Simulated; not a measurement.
# Br8Ta2, RPBE: a self-consistent calculation at fixed positions

Program: an electronic-structure code (development build), plane waves with its own PAW datasets. The cell is a slab in vacuum. It was generated, and needn't be a real material.

## Input

Lengths are in Å, energies in eV and positions fractional. Keys for the starting density, mixing and convergence are left out.

```yaml
crystal:
  lattice:
    - [12.600733, 0.0, 0.0]
    - [-0.610642, -7.012209, 0.0]
    - [0.0, 0.0, 11.20735]
  atoms:
    - { symbol: Br, position: [0.913407, 0.163874, 0.043575] }
    - { symbol: Br, position: [0.591618, 0.629855, 0.218317] }
    - { symbol: Br, position: [0.098102, 0.568731, 0.219769] }
    - { symbol: Br, position: [0.421674, 0.199133, 0.1071] }
    - { symbol: Br, position: [0.845483, 0.655879, 0.069984] }
    - { symbol: Br, position: [0.138775, 0.106639, 0.205332] }
    - { symbol: Br, position: [0.627586, 0.090467, 0.194902] }
    - { symbol: Br, position: [0.311164, 0.670789, 0.049374] }
    - { symbol: Ta, position: [0.984119, 0.870665, 0.156854] }
    - { symbol: Ta, position: [0.477497, 0.891622, 0.122435] }
kpoints:
  mp_grid: { grid: [2, 3, 1], shift: [0.5, 0.5, 0.0] }
magnetization:
  spin_polarized: false
scf:
  occupations: { method: fermi_dirac, width: 0.0218 }
  lower_state_search: "off"
hamiltonian:
  pseudopotentials: { kind: paw }
  xc: rpbe
basis:
  ecutwfc: 420
```

## Result

- Free energy: -42209.0756 eV per cell, -4220.9076 eV per atom (its zero depends on the PAW datasets)
- Energy extrapolated to zero smearing: -42209.0460 eV per cell
- Valence electrons: 82
- k-points at the start of the run: 3
- Spin: not polarised

Electrons near each atom are the smooth valence density's integral over a sphere (radii in Å: Br 1.40, Ta 1.40). The spheres may overlap, only waves up to 11 Å⁻¹ are summed, and the values aren't ionic charges.

| Atom | Electrons |
|---|---|
| Br 1 | 6.02 |
| Br 2 | 6.03 |
| Br 3 | 5.99 |
| Br 4 | 6.18 |
| Br 5 | 6.11 |
| Br 6 | 6.08 |
| Br 7 | 6.18 |
| Br 8 | 6.03 |
| Ta 9 | 10.80 |
| Ta 10 | 10.98 |

Long-wave Fourier components of the smooth valence density, as its integral over the cell times exp(-iG·r), in electrons:

| h k l | d, Å | Re | Im |
|---|---|---|---|
| 1 0 0 | 12.553 | 0.69 | -1.45 |
| 0 0 1 | 11.207 | 45.6 | -54.6 |
| 1 0 1 | 8.360 | -1.71 | -0.41 |
| 1 0 -1 | 8.360 | 0.87 | -0.36 |
| 0 1 0 | 7.012 | 15.0 | 14.3 |
| 1 -1 0 | 6.361 | -1.75 | 0.45 |
| 2 0 0 | 6.277 | 23.3 | 2.06 |
| 0 1 1 | 5.944 | 19.6 | -2.94 |
| 0 1 -1 | 5.944 | -0.17 | 19.4 |
| 1 1 0 | 5.907 | -2.51 | 1.70 |
| 0 0 2 | 5.604 | -8.76 | -45.5 |
| 1 -1 1 | 5.532 | -5.19 | 0.53 |
| 1 -1 -1 | 5.532 | -0.84 | 1.85 |
| 2 0 1 | 5.476 | 2.96 | -4.26 |

This state isn't known to be the ground state.
